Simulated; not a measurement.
# HgCa, PBE: a self-consistent calculation at fixed positions

Program: an electronic-structure code (development build), plane waves with its own PAW datasets. The cell is a crystal's, with a point defect. It was generated, and needn't be a real material.

## Input

Lengths are in Å, energies in eV and positions fractional. Keys for the starting density, mixing and convergence are left out.

```yaml
crystal:
  lattice:
    - [3.935028, 0.016587, 0.04175]
    - [0.016587, 3.911296, -0.054354]
    - [0.04175, -0.054354, 3.87204]
  atoms:
    - { symbol: Hg, position: [0.971605, 0.995795, 0.011859] }
    - { symbol: Ca, position: [0.503259, 0.504625, 0.519609] }
kpoints:
  mp_grid: { grid: [5, 5, 5], shift: [0.0, 0.5, 0.0] }
magnetization:
  spin_polarized: false
scf:
  occupations: { method: fermi_dirac }
  lower_state_search: "off"
hamiltonian:
  pseudopotentials: { kind: paw }
  xc: pbe
basis:
  ecutwfc: 420
```

## Result

- Free energy: -15631.4178 eV per cell, -7815.7089 eV per atom (its zero depends on the PAW datasets)
- Energy extrapolated to zero smearing: -15631.3943 eV per cell
- Valence electrons: 30
- k-points at the start of the run: 63
- Spin: not polarised

Electrons near each atom are the smooth valence density's integral over a sphere (radii in Å: Hg 1.40, Ca 1.40). The spheres may overlap, only waves up to 11 Å⁻¹ are summed, and the values aren't ionic charges.

| Atom | Electrons |
|---|---|
| Hg 1 | 18.56 |
| Ca 2 | 8.35 |

Long-wave Fourier components of the smooth valence density, as its integral over the cell times exp(-iG·r), in electrons:

| h k l | d, Å | Re | Im |
|---|---|---|---|
| 1 0 0 | 3.934 | 8.07 | 2.82 |
| 0 1 0 | 3.910 | 8.29 | 0.59 |
| 0 0 1 | 3.870 | 8.25 | -0.29 |
| 0 1 -1 | 2.790 | 16.8 | 1.67 |
| 1 0 1 | 2.789 | 16.8 | 0.47 |
| 1 1 0 | 2.786 | 16.6 | 2.12 |
| 1 -1 0 | 2.761 | 16.6 | 1.80 |
| 1 0 -1 | 2.730 | 16.2 | 3.39 |
| 0 1 1 | 2.713 | 16.4 | -1.32 |
| 1 -1 1 | 2.286 | 4.99 | 1.22 |
| 1 1 -1 | 2.266 | 4.58 | 2.23 |
| 1 1 1 | 2.256 | 4.89 | 1.93 |
| 1 -1 -1 | 2.211 | 4.57 | 1.46 |
| 2 0 0 | 1.967 | 10.6 | 2.50 |

This state isn't known to be the ground state.
